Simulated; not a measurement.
# OLi2, PBE: a self-consistent calculation at fixed positions

Program: an electronic-structure code (development build), plane waves with its own PAW datasets. The cell is a slab in vacuum. It was generated, and needn't be a real material.

## Input

Lengths are in Å, energies in eV and positions fractional. Keys for the starting density, mixing and convergence are left out.

```yaml
crystal:
  lattice:
    - [3.362746, 0.0, 0.0]
    - [1.469686, 3.072219, 0.0]
    - [0.0, 0.0, 15.07727]
  atoms:
    - { symbol: O, position: [0.182155, 0.124618, 0.095807] }
    - { symbol: Li, position: [0.459235, 0.573307, 0.141027] }
    - { symbol: Li, position: [0.828145, 0.839371, 0.070917] }
kpoints:
  mp_grid: { grid: [6, 6, 1], shift: [0.5, 0.0, 0.0] }
magnetization:
  spin_polarized: false
scf:
  occupations: { method: fermi_dirac }
  lower_state_search: "off"
hamiltonian:
  pseudopotentials: { kind: paw }
  xc: pbe
basis:
  ecutwfc: 420
```

## Result

- Free energy: -978.6590 eV per cell, -326.2197 eV per atom (its zero depends on the PAW datasets)
- Energy extrapolated to zero smearing: -978.6590 eV per cell
- Valence electrons: 12
- k-points at the start of the run: 18
- Spin: not polarised

Electrons near each atom are the smooth valence density's integral over a sphere (radii in Å: O 0.95, Li 1.40). The spheres may overlap, only waves up to 11 Å⁻¹ are summed, and the values aren't ionic charges.

| Atom | Electrons |
|---|---|
| O 1 | 5.61 |
| Li 2 | 3.21 |
| Li 3 | 3.34 |

Long-wave Fourier components of the smooth valence density, as its integral over the cell times exp(-iG·r), in electrons:

| h k l | d, Å | Re | Im |
|---|---|---|---|
| 0 0 1 | 15.077 | 9.43 | -6.88 |
| 0 0 2 | 7.539 | 3.31 | -10.2 |
| 0 0 3 | 5.026 | -2.89 | -9.00 |
| 0 0 4 | 3.769 | -6.33 | -4.75 |
| 0 1 0 | 3.072 | 2.73 | -0.96 |
| 1 0 0 | 3.034 | 1.03 | -3.14 |
| 0 0 5 | 3.015 | -6.32 | -0.25 |
| 0 1 1 | 3.010 | 2.02 | -1.85 |
| 0 1 -1 | 3.010 | 3.14 | 0.28 |
| 1 0 1 | 2.974 | -0.83 | -2.42 |
| 1 0 -1 | 2.974 | 3.27 | -2.22 |
| 1 1 0 | 2.863 | -0.68 | -3.01 |
| 0 1 2 | 2.845 | 1.07 | -2.46 |
| 0 1 -2 | 2.845 | 2.96 | 1.84 |

This state isn't known to be the ground state.
